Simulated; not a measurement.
# Nb2Ge2Ce2, PBEsol: a self-consistent calculation at fixed positions

Program: an electronic-structure code (development build), plane waves with its own PAW datasets. The cell is a known structure type with other elements put in, at an estimated volume. It was generated, and needn't be a real material.

## Input

Lengths are in Å, energies in eV and positions fractional. Keys for the starting density, mixing and convergence are left out.

```yaml
crystal:
  lattice:
    - [2.190497, 3.794051, 0.0]
    - [-2.190497, 3.794051, 0.0]
    - [0.0, 0.0, 8.064411]
  atoms:
    - { symbol: Nb, position: [0.3333, 0.3334, 0.25] }
    - { symbol: Nb, position: [0.6666, 0.6667, 0.75] }
    - { symbol: Ge, position: [0.3333, 0.3334, 0.75] }
    - { symbol: Ge, position: [0.6666, 0.6667, 0.25] }
    - { symbol: Ce, position: [0.0, 0.0, 0.0] }
    - { symbol: Ce, position: [0.0, 0.0, 0.5] }
kpoints:
  mp_grid: { grid: [5, 5, 3], shift: [0.0, 0.0, 0.5] }
magnetization:
  spin_polarized: false
scf:
  occupations: { method: fermi_dirac, width: 0.0166 }
  lower_state_search: "off"
hamiltonian:
  pseudopotentials: { kind: paw }
  xc: pbesol
basis:
  ecutwfc: 420
```

## Result

- Free energy: -30467.9609 eV per cell, -5077.9935 eV per atom (its zero depends on the PAW datasets)
- Energy extrapolated to zero smearing: -30467.9566 eV per cell
- Valence electrons: 78
- k-points at the start of the run: 18
- Spin: not polarised

Electrons near each atom are the smooth valence density's integral over a sphere (radii in Å: Nb 1.40, Ge 1.40, Ce 1.40). The spheres may overlap, only waves up to 11 Å⁻¹ are summed, and the values aren't ionic charges.

| Atom | Electrons |
|---|---|
| Nb 1 | 11.55 |
| Nb 2 | 11.55 |
| Ge 3 | 13.34 |
| Ge 4 | 13.34 |
| Ce 5 | 9.41 |
| Ce 6 | 9.41 |

Long-wave Fourier components of the smooth valence density, as its integral over the cell times exp(-iG·r), in electrons:

| h k l | d, Å | Re | Im |
|---|---|---|---|
| 0 0 2 | 4.032 | -26.6 | 0.00 |
| 0 1 0 | 3.794 | -6.70 | 0.01 |
| 1 0 0 | 3.794 | -6.70 | -0.01 |
| 1 1 0 | 3.794 | -6.69 | 0.00 |
| 0 1 1 | 3.433 | 4.58 | 0.00 |
| 0 1 -1 | 3.433 | -4.58 | 0.00 |
| 1 0 1 | 3.433 | 4.58 | 0.00 |
| 1 0 -1 | 3.433 | -4.58 | 0.00 |
| 1 1 1 | 3.433 | -4.58 | 0.00 |
| 1 1 -1 | 3.433 | 4.58 | 0.00 |
| 0 1 2 | 2.763 | 23.2 | 0.00 |
| 0 1 -2 | 2.763 | 23.2 | 0.00 |
| 1 0 2 | 2.763 | 23.2 | 0.00 |
| 1 0 -2 | 2.763 | 23.2 | 0.00 |

This state isn't known to be the ground state.
